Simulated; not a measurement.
# Re2Li2S8Te4, a composed functional: a self-consistent calculation at fixed positions

Program: an electronic-structure code (development build), plane waves with its own PAW datasets. The cell is a known structure type with other elements put in, at an estimated volume. It was generated, and needn't be a real material.

## Input

Lengths are in Å, energies in eV and positions fractional. Keys for the starting density, mixing and convergence are left out.

```yaml
crystal:
  lattice:
    - [-5.56094854, 0.0, 0.0]
    - [2.78047477, 0.0, 11.07904362]
    - [2.78047477, 6.25743075, 0.0]
  atoms:
    - { symbol: Re, position: [0.625, 0.25, 0.25], spin: 2.0 }
    - { symbol: Re, position: [0.375, 0.75, 0.75], spin: 2.0 }
    - { symbol: Li, position: [0.125, 0.25, 0.25], spin: 0.0 }
    - { symbol: Li, position: [0.875, 0.75, 0.75], spin: 0.0 }
    - { symbol: S, position: [0.55626, 0.35648, 0.44028], spin: 0.0 }
    - { symbol: S, position: [0.80022, 0.35648, 0.05972], spin: 0.0 }
    - { symbol: S, position: [0.2595, 0.14352, 0.05972], spin: 0.0 }
    - { symbol: S, position: [0.88402, 0.14352, 0.44028], spin: 0.0 }
    - { symbol: S, position: [0.44374, 0.64352, 0.55972], spin: 0.0 }
    - { symbol: S, position: [0.19978, 0.64352, 0.94028], spin: 0.0 }
    - { symbol: S, position: [0.7405, 0.85648, 0.94028], spin: 0.0 }
    - { symbol: S, position: [0.11598, 0.85648, 0.55972], spin: 0.0 }
    - { symbol: Te, position: [0.4466, 0.8932, 0.25], spin: 0.0 }
    - { symbol: Te, position: [0.8034, 0.6068, 0.25], spin: 0.0 }
    - { symbol: Te, position: [0.5534, 0.1068, 0.75], spin: 0.0 }
    - { symbol: Te, position: [0.1966, 0.3932, 0.75], spin: 0.0 }
kpoints:
  mp_grid: { grid: [4, 2, 3], shift: [0.5, 0.0, 0.0] }
magnetization:
  spin_polarized: true
scf:
  occupations: { method: fermi_dirac }
hamiltonian:
  pseudopotentials: { kind: paw }
  xc:
    exchange: { pbe: { weight: 1.0, kappa: 1.033, mu: 0.1908 } }
    correlation: { pbe: 1.0 }
basis:
  ecutwfc: 420
```

## Result

- Free energy: -57074.7067 eV per cell, -3567.1692 eV per atom (its zero depends on the PAW datasets)
- Energy extrapolated to zero smearing: -57074.4782 eV per cell
- Valence electrons: 148
- k-points at the start of the run: 12
- Spin: collinear, with every site's spin moment under 0.01 μB

Electrons near each atom are the smooth valence density's integral over a sphere (radii in Å: Re 1.40, Li 1.40, S 1.32, Te 1.40). The spheres may overlap, only waves up to 11 Å⁻¹ are summed, and the values aren't ionic charges.

| Atom | Electrons |
|---|---|
| Re 1 | 14.81 |
| Re 2 | 14.81 |
| Li 3 | 3.34 |
| Li 4 | 3.34 |
| S 5 | 5.55 |
| S 6 | 5.55 |
| S 7 | 5.55 |
| S 8 | 5.55 |
| S 9 | 5.55 |
| S 10 | 5.55 |
| S 11 | 5.55 |
| S 12 | 5.55 |
| Te 13 | 13.83 |
| Te 14 | 13.84 |
| Te 15 | 13.83 |
| Te 16 | 13.84 |

Long-wave Fourier components of the smooth valence density, as its integral over the cell times exp(-iG·r), in electrons:

| h k l | d, Å | Re | Im |
|---|---|---|---|
| 0 2 0 | 5.540 | -26.1 | 0.00 |
| 0 1 -1 | 5.449 | 7.03 | 0.00 |
| 0 1 1 | 5.449 | -7.03 | 0.00 |
| 1 0 0 | 4.953 | -28.5 | 0.00 |
| 1 0 -1 | 4.953 | -28.5 | 0.00 |
| 1 -1 0 | 4.953 | -28.5 | 0.00 |
| 1 -1 -1 | 4.953 | 28.5 | 0.00 |
| 1 1 0 | 4.187 | -8.26 | 0.00 |
| 1 1 -1 | 4.187 | 8.27 | 0.00 |
| 1 -2 0 | 4.187 | -8.26 | 0.00 |
| 1 -2 -1 | 4.187 | -8.26 | 0.00 |
| 1 2 -1 | 3.340 | 22.7 | 0.00 |
| 1 2 0 | 3.340 | 22.7 | 0.00 |
| 1 -3 0 | 3.340 | 22.7 | 0.00 |

This state isn't known to be the ground state.
